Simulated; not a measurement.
# ReO6Ba2Ca, PBE: a self-consistent calculation at fixed positions

Program: an electronic-structure code (development build), plane waves with its own PAW datasets. The cell matches entry 1529017 of the Crystallography Open Database, at 0.983 times its volume per atom.

## Input

Lengths are in Å, energies in eV and positions fractional. Keys for the starting density, mixing and convergence are left out.

```yaml
crystal:
  lattice:
    - [0.0, 4.161166, 4.161166]
    - [4.161166, 0.0, 4.161166]
    - [4.161166, 4.161166, 0.0]
  atoms:
    - { symbol: Re, position: [0.0, 0.0, 0.0] }
    - { symbol: O, position: [0.767, 0.233, 0.233] }
    - { symbol: O, position: [0.233, 0.767, 0.233] }
    - { symbol: O, position: [0.233, 0.767, 0.767] }
    - { symbol: O, position: [0.767, 0.233, 0.767] }
    - { symbol: O, position: [0.233, 0.233, 0.767] }
    - { symbol: O, position: [0.767, 0.767, 0.233] }
    - { symbol: Ba, position: [0.25, 0.25, 0.25] }
    - { symbol: Ba, position: [0.75, 0.75, 0.75] }
    - { symbol: Ca, position: [0.5, 0.5, 0.5] }
kpoints:
  mp_grid: { grid: [4, 4, 4], shift: [0.0, 0.0, 0.0] }
magnetization:
  spin_polarized: false
scf:
  occupations: { method: fermi_dirac }
  lower_state_search: "off"
hamiltonian:
  pseudopotentials: { kind: paw }
  xc: pbe
basis:
  ecutwfc: 420
```

## Result

- Free energy: -27999.0824 eV per cell, -2799.9082 eV per atom (its zero depends on the PAW datasets)
- Energy extrapolated to zero smearing: -27999.0117 eV per cell
- Valence electrons: 81
- k-points at the start of the run: 8
- Spin: not polarised

Electrons near each atom are the smooth valence density's integral over a sphere (radii in Å: Re 1.40, O 0.95, Ba 1.40, Ca 1.40). The spheres may overlap, only waves up to 11 Å⁻¹ are summed, and the values aren't ionic charges.

| Atom | Electrons |
|---|---|
| Re 1 | 14.53 |
| O 2 | 5.71 |
| O 3 | 5.71 |
| O 4 | 5.71 |
| O 5 | 5.71 |
| O 6 | 5.71 |
| O 7 | 5.71 |
| Ba 8 | 7.38 |
| Ba 9 | 7.38 |
| Ca 10 | 8.96 |

Long-wave Fourier components of the smooth valence density, as the integral over the cell of the density times exp(-iG·r), in electrons:

| h k l | d, Å | Re | Im |
|---|---|---|---|
| 0 0 1 | 4.805 | 7.12 | 0.00 |
| 0 1 0 | 4.805 | 7.12 | 0.00 |
| 1 0 0 | 4.805 | 7.12 | 0.00 |
| 1 1 1 | 4.805 | 7.12 | 0.00 |
| 0 1 1 | 4.161 | 17.4 | 0.00 |
| 1 0 1 | 4.161 | 17.4 | 0.00 |
| 1 1 0 | 4.161 | 17.4 | 0.00 |
| 0 1 -1 | 2.942 | 11.5 | 0.00 |
| 1 0 -1 | 2.942 | 11.5 | 0.00 |
| 1 1 2 | 2.942 | 11.5 | 0.00 |
| 1 2 1 | 2.942 | 11.5 | 0.00 |
| 1 -1 0 | 2.942 | 11.5 | 0.00 |
| 2 1 1 | 2.942 | 11.5 | 0.00 |
| 0 1 2 | 2.509 | 0.85 | 0.00 |

This state isn't known to be the ground state.
